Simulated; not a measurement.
# Th2Mg4, r2SCAN: a self-consistent calculation at fixed positions

Program: an electronic-structure code (development build), plane waves with its own PAW datasets. The cell is strained, with displaced atoms. It was generated, and needn't be a real material.

## Input

Lengths are in Å, energies in eV and positions fractional. Keys for the starting density, mixing and convergence are left out.

```yaml
crystal:
  lattice:
    - [-0.046663, 4.175065, 4.142079]
    - [4.457674, 0.002441, 4.092974]
    - [4.453958, 4.122244, 0.006158]
  atoms:
    - { symbol: Th, position: [0.000982, 0.017692, 0.008549] }
    - { symbol: Th, position: [0.287038, 0.254449, 0.227953] }
    - { symbol: Mg, position: [0.589193, 0.63281, 0.639541] }
    - { symbol: Mg, position: [0.13579, 0.614379, 0.619121] }
    - { symbol: Mg, position: [0.683357, 0.601311, 0.135599] }
    - { symbol: Mg, position: [0.624914, 0.10274, 0.600812] }
kpoints:
  mp_grid: { grid: [4, 4, 4], shift: [0.5, 0.0, 0.0] }
magnetization:
  spin_polarized: false
scf:
  occupations: { method: fermi_dirac }
  lower_state_search: "off"
hamiltonian:
  pseudopotentials: { kind: paw }
  xc: r2scan
basis:
  ecutwfc: 500
```

## Result

- Free energy: -34194.2065 eV per cell, -5699.0344 eV per atom (its zero depends on the PAW datasets)
- Energy extrapolated to zero smearing: -34194.1208 eV per cell
- Valence electrons: 64
- k-points at the start of the run: 32
- Spin: not polarised

Electrons near each atom are the smooth valence density's integral over a sphere (radii in Å: Th 1.40, Mg 1.40). The spheres may overlap, only waves up to 11 Å⁻¹ are summed, and the values aren't ionic charges.

| Atom | Electrons |
|---|---|
| Th 1 | 8.48 |
| Th 2 | 8.50 |
| Mg 3 | 9.04 |
| Mg 4 | 9.02 |
| Mg 5 | 9.01 |
| Mg 6 | 9.03 |

Long-wave Fourier components of the smooth valence density, as its integral over the cell times exp(-iG·r), in electrons:

| h k l | d, Å | Re | Im |
|---|---|---|---|
| 1 0 0 | 4.951 | -5.35 | 4.55 |
| 1 1 1 | 4.882 | -3.52 | -5.18 |
| 0 1 0 | 4.873 | -4.96 | 3.53 |
| 0 0 1 | 4.868 | -4.45 | 3.15 |
| 0 1 1 | 4.479 | -3.46 | -2.20 |
| 1 0 1 | 4.147 | 6.03 | -0.37 |
| 1 1 0 | 4.114 | -1.31 | 1.14 |
| 1 -1 0 | 3.061 | 6.45 | -0.02 |
| 1 0 -1 | 3.045 | 7.18 | 2.83 |
| 1 1 2 | 3.025 | 7.06 | 5.31 |
| 1 2 1 | 3.015 | 7.76 | -5.06 |
| 2 1 1 | 2.940 | 5.30 | -5.97 |
| 0 1 -1 | 2.901 | 6.89 | -1.65 |
| 1 -1 -1 | 2.679 | 18.8 | 6.31 |

This state isn't known to be the ground state.
